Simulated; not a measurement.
# Ba4Pd2O6, a composed functional +U: a self-consistent calculation at fixed positions

Program: an electronic-structure code (development build), plane waves with its own PAW datasets. The cell is a slab in vacuum. It was generated, and needn't be a real material.

## Input

Lengths are in Å, energies in eV and positions fractional. Keys for the starting density, mixing and convergence are left out.

```yaml
crystal:
  lattice:
    - [4.066748, 0.0, 0.0]
    - [2.153463, -8.57384, 0.0]
    - [0.0, 0.0, 15.539729]
  atoms:
    - { symbol: Ba, position: [0.262663, 0.513417, 0.152079] }
    - { symbol: Ba, position: [0.148259, 0.773938, 0.332031] }
    - { symbol: Ba, position: [0.606829, 0.897399, 0.130799] }
    - { symbol: Ba, position: [0.432878, 0.16704, 0.313361] }
    - { symbol: Pd, position: [0.865112, 0.221215, 0.134627], spin: 1.0 }
    - { symbol: Pd, position: [0.771188, 0.493124, 0.327587], spin: 1.0 }
    - { symbol: O, position: [0.472276, 0.189716, 0.139615] }
    - { symbol: O, position: [0.185928, 0.474432, 0.315081] }
    - { symbol: O, position: [0.144552, 0.75423, 0.039128] }
    - { symbol: O, position: [0.97956, 0.023353, 0.233518] }
    - { symbol: O, position: [0.772517, 0.363079, 0.062393] }
    - { symbol: O, position: [0.694191, 0.680772, 0.246959] }
kpoints:
  mp_grid: { grid: [5, 2, 1], shift: [0.0, 0.5, 0.0] }
magnetization:
  spin_polarized: true
scf:
  occupations: { method: fermi_dirac, width: 0.027 }
hamiltonian:
  pseudopotentials: { kind: paw }
  xc: { exchange: rpw86, correlation: lyp }
  hubbard:
    projectors: all-electron-ortho-atomic
    sites: [{ species: Pd, l: d, u_eff: 1.36 }]
basis:
  ecutwfc: 420
```

## Result

- Free energy: -41472.9771 eV per cell, -3456.0814 eV per atom (its zero depends on the PAW datasets)
- Energy extrapolated to zero smearing: -41472.9647 eV per cell
- Valence electrons: 112
- k-points at the start of the run: 5
- Spin: collinear
- Total spin moment of the cell: about 2.1 μB

Electrons near each atom are the smooth valence density's integral over a sphere (radii in Å: Ba 1.40, Pd 1.40, O 0.95). The spheres may overlap, only waves up to 11 Å⁻¹ are summed, and the values aren't ionic charges. The spin moments are the program's own, from other spheres that don't overlap.

| Atom | Electrons | Spin moment, μB |
|---|---|---|
| Ba 1 | 7.44 | 0.00 |
| Ba 2 | 7.45 | 0.00 |
| Ba 3 | 7.43 | 0.02 |
| Ba 4 | 7.40 | 0.01 |
| Pd 5 | 18.68 | 0.18 |
| Pd 6 | 18.09 | 0.24 |
| O 7 | 5.86 | 0.07 |
| O 8 | 5.90 | 0.07 |
| O 9 | 5.40 | 0.59 |
| O 10 | 5.64 | 0.02 |
| O 11 | 5.78 | 0.20 |
| O 12 | 5.68 | 0.15 |

Long-wave Fourier components of the smooth valence density, as its integral over the cell times exp(-iG·r), in electrons:

| h k l | d, Å | Re | Im |
|---|---|---|---|
| 0 0 1 | 15.540 | 20.8 | -86.1 |
| 0 1 0 | 8.574 | -14.2 | -10.9 |
| 0 0 2 | 7.770 | -32.1 | -15.4 |
| 0 1 1 | 7.507 | -0.72 | 1.98 |
| 0 1 -1 | 7.507 | 17.4 | -20.6 |
| 0 1 2 | 5.757 | -11.3 | -14.6 |
| 0 1 -2 | 5.757 | 21.4 | 17.9 |
| 0 0 3 | 5.180 | 8.71 | -8.76 |
| 0 1 3 | 4.434 | -30.7 | 15.0 |
| 0 1 -3 | 4.434 | -10.2 | 14.7 |
| 0 2 0 | 4.287 | -3.35 | -4.48 |
| 0 2 1 | 4.133 | -24.6 | -0.77 |
| 0 2 -1 | 4.133 | -10.3 | 4.89 |
| 1 1 0 | 3.969 | 10.3 | -6.03 |

This state isn't known to be the ground state.
